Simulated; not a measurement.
# CCl3, PBE: a self-consistent calculation at fixed positions

Program: an electronic-structure code (development build), plane waves with its own PAW datasets. The system is an isolated atom, molecule or cluster in a periodic box.

## Input

Lengths are in Å, energies in eV and positions fractional. Keys for the starting density, mixing and convergence are left out.

```yaml
crystal:
  lattice:
    - [12.092165, 0.0, 0.0]
    - [0.0, 13.941346, 0.0]
    - [0.0, 0.0, 13.6889]
  atoms:
    - { symbol: C, position: [0.460011773, 0.479808406, 0.528190452] }
    - { symbol: Cl, position: [0.512538429, 0.601004238, 0.553353155] }
    - { symbol: Cl, position: [0.539988227, 0.398995762, 0.593646097] }
    - { symbol: Cl, position: [0.48783198, 0.463241695, 0.406353903] }
kpoints:
  mp_grid: { grid: [1, 1, 1], shift: [0.0, 0.0, 0.0] }
magnetization:
  spin_polarized: false
scf:
  occupations: { method: cold, width: 0.0182 }
  lower_state_search: "off"
hamiltonian:
  pseudopotentials: { kind: paw }
  xc: pbe
total_charge: 1
basis:
  ecutwfc: 420
```

## Result

- Free energy: -3480.2232 eV per cell, -870.0558 eV per atom (its zero depends on the PAW datasets)
- Energy extrapolated to zero smearing: -3480.2232 eV per cell
- Valence electrons: 24
- k-points at the start of the run: 1
- Spin: not polarised

Electrons near each atom are the smooth valence density's integral over a sphere (radii in Å: C 1.06, Cl 1.28). The spheres may overlap, only waves up to 11 Å⁻¹ are summed, and the values aren't ionic charges.

| Atom | Electrons |
|---|---|
| C 1 | 3.85 |
| Cl 2 | 6.12 |
| Cl 3 | 6.23 |
| Cl 4 | 6.26 |

Long-wave Fourier components of the smooth valence density, as its integral over the cell times exp(-iG·r), in electrons:

| h k l | d, Å | Re | Im |
|---|---|---|---|
| 0 1 0 | 13.941 | -20.5 | -1.92 |
| 0 0 1 | 13.689 | -20.6 | 2.79 |
| 1 0 0 | 12.092 | -22.7 | 0.68 |
| 0 1 1 | 9.768 | 17.8 | -0.53 |
| 0 1 -1 | 9.768 | 17.6 | 2.96 |
| 1 1 0 | 9.135 | 19.8 | 1.42 |
| 1 -1 0 | 9.135 | 19.0 | -2.05 |
| 1 0 1 | 9.063 | 18.4 | -3.05 |
| 1 0 -1 | 9.063 | 20.6 | 2.10 |
| 1 1 1 | 7.598 | -16.1 | 1.11 |
| 1 1 -1 | 7.598 | -17.9 | -2.92 |
| 1 -1 1 | 7.598 | -15.4 | 2.42 |
| 1 -1 -1 | 7.598 | -17.4 | 0.09 |
| 0 2 0 | 6.971 | 12.2 | 3.38 |

This state isn't known to be the ground state.
